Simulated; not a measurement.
# Zn6As4, PBE: a self-consistent calculation at fixed positions

Program: an electronic-structure code (development build), plane waves with its own PAW datasets. The cell is strained, with displaced atoms. It was generated, and needn't be a real material.

## Input

Lengths are in Å, energies in eV and positions fractional. Keys for the starting density, mixing and convergence are left out.

```yaml
crystal:
  lattice:
    - [5.899516, -0.02152, -0.018178]
    - [-0.02152, 5.879764, 0.032157]
    - [-0.018178, 0.032157, 5.912894]
  atoms:
    - { symbol: Zn, position: [0.980981, 0.512291, 0.478561] }
    - { symbol: Zn, position: [0.968216, 0.490014, 0.963113] }
    - { symbol: Zn, position: [0.484491, 0.981818, 0.463434] }
    - { symbol: Zn, position: [0.022844, 0.991411, 0.498012] }
    - { symbol: Zn, position: [0.512985, 0.97797, 0.002598] }
    - { symbol: Zn, position: [0.528419, 0.51734, 0.007627] }
    - { symbol: As, position: [0.251562, 0.266446, 0.24033] }
    - { symbol: As, position: [0.257375, 0.770421, 0.72843] }
    - { symbol: As, position: [0.748119, 0.744393, 0.271314] }
    - { symbol: As, position: [0.7385, 0.241893, 0.749978] }
kpoints:
  mp_grid: { grid: [3, 3, 3], shift: [0.5, 0.0, 0.0] }
magnetization:
  spin_polarized: false
scf:
  occupations: { method: gaussian, width: 0.0134 }
  lower_state_search: "off"
hamiltonian:
  pseudopotentials: { kind: paw }
  xc: pbe
basis:
  ecutwfc: 420
```

## Result

- Free energy: -39337.8102 eV per cell, -3933.7810 eV per atom (its zero depends on the PAW datasets)
- Energy extrapolated to zero smearing: -39337.8102 eV per cell
- Valence electrons: 132
- k-points at the start of the run: 14
- Spin: not polarised

Electrons near each atom are the smooth valence density's integral over a sphere (radii in Å: Zn 1.40, As 1.40). The spheres may overlap, only waves up to 11 Å⁻¹ are summed, and the values aren't ionic charges.

| Atom | Electrons |
|---|---|
| Zn 1 | 11.34 |
| Zn 2 | 11.25 |
| Zn 3 | 11.39 |
| Zn 4 | 11.35 |
| Zn 5 | 11.31 |
| Zn 6 | 11.31 |
| As 7 | 14.15 |
| As 8 | 14.23 |
| As 9 | 14.37 |
| As 10 | 14.20 |

Long-wave Fourier components of the smooth valence density, as its integral over the cell times exp(-iG·r), in electrons:

| h k l | d, Å | Re | Im |
|---|---|---|---|
| 0 0 1 | 5.912 | -2.70 | -2.19 |
| 1 0 0 | 5.899 | -2.01 | 3.54 |
| 0 1 0 | 5.879 | 0.48 | 4.50 |
| 0 1 1 | 4.192 | -18.3 | -3.67 |
| 1 0 -1 | 4.189 | -18.9 | 2.45 |
| 1 -1 0 | 4.180 | -19.0 | -3.96 |
| 1 0 1 | 4.163 | -20.0 | 7.31 |
| 1 1 0 | 4.149 | -19.3 | -8.99 |
| 0 1 -1 | 4.146 | -19.7 | -5.35 |
| 1 -1 -1 | 3.433 | -1.10 | 46.4 |
| 1 1 1 | 3.402 | 0.24 | 41.9 |
| 1 -1 1 | 3.394 | 2.82 | -38.6 |
| 1 1 -1 | 3.391 | -2.15 | -45.6 |
| 0 0 2 | 2.956 | 8.86 | 7.55 |

This state isn't known to be the ground state.
